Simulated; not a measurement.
# GeNd3N, r2SCAN: a self-consistent calculation at fixed positions

Program: an electronic-structure code (development build), plane waves with its own PAW datasets. The cell is a known structure type with other elements put in, then strained and with its atoms displaced. It was generated, and needn't be a real material.

## Input

Lengths are in Å, energies in eV and positions fractional. Keys for the starting density, mixing and convergence are left out.

```yaml
crystal:
  lattice:
    - [4.760208, 0.180769, -0.046188]
    - [0.180769, 4.757393, -0.027994]
    - [-0.046188, -0.027994, 4.719969]
  atoms:
    - { symbol: Ge, position: [0.98027, 0.992663, 0.0007] }
    - { symbol: Nd, position: [0.503885, 0.520284, 0.004158] }
    - { symbol: Nd, position: [0.000441, 0.50337, 0.505449] }
    - { symbol: Nd, position: [0.487099, 0.020567, 0.503702] }
    - { symbol: "N", position: [0.50904, 0.499757, 0.497565] }
kpoints:
  mp_grid: { grid: [4, 4, 4], shift: [0.5, 0.5, 0.0] }
magnetization:
  spin_polarized: false
scf:
  occupations: { method: fermi_dirac, width: 0.0256 }
  lower_state_search: standard
hamiltonian:
  pseudopotentials: { kind: paw }
  xc: r2scan
basis:
  ecutwfc: 500
```

## Result

- Free energy: -26720.0679 eV per cell, -5344.0136 eV per atom (its zero depends on the PAW datasets)
- Energy extrapolated to zero smearing: -26720.0252 eV per cell
- Valence electrons: 61
- k-points at the start of the run: 32
- Spin: not polarised

Electrons near each atom are the smooth valence density's integral over a sphere (radii in Å: Ge 1.40, Nd 1.40, N 1.02). The spheres may overlap, only waves up to 11 Å⁻¹ are summed, and the values aren't ionic charges.

| Atom | Electrons |
|---|---|
| Ge 1 | 12.89 |
| Nd 2 | 11.73 |
| Nd 3 | 11.70 |
| Nd 4 | 11.71 |
| N 5 | 5.00 |

Long-wave Fourier components of the smooth valence density, as its integral over the cell times exp(-iG·r), in electrons:

| h k l | d, Å | Re | Im |
|---|---|---|---|
| 1 0 0 | 4.749 | -2.47 | 1.14 |
| 0 1 0 | 4.747 | -2.43 | 0.74 |
| 0 0 1 | 4.719 | -2.40 | 0.19 |
| 1 1 0 | 3.492 | 6.49 | 0.97 |
| 1 0 -1 | 3.380 | 6.59 | 1.60 |
| 0 1 -1 | 3.365 | 6.80 | 2.12 |
| 0 1 1 | 3.329 | 6.88 | 2.35 |
| 1 0 1 | 3.316 | 6.65 | 2.14 |
| 1 -1 0 | 3.237 | 6.81 | -0.32 |
| 1 1 -1 | 2.837 | 24.1 | 1.00 |
| 1 1 1 | 2.778 | 23.4 | -0.16 |
| 1 -1 -1 | 2.676 | 22.3 | 3.27 |
| 1 -1 1 | 2.663 | 22.3 | 2.16 |
| 2 0 0 | 2.375 | 24.3 | 2.20 |

This state isn't known to be the ground state.
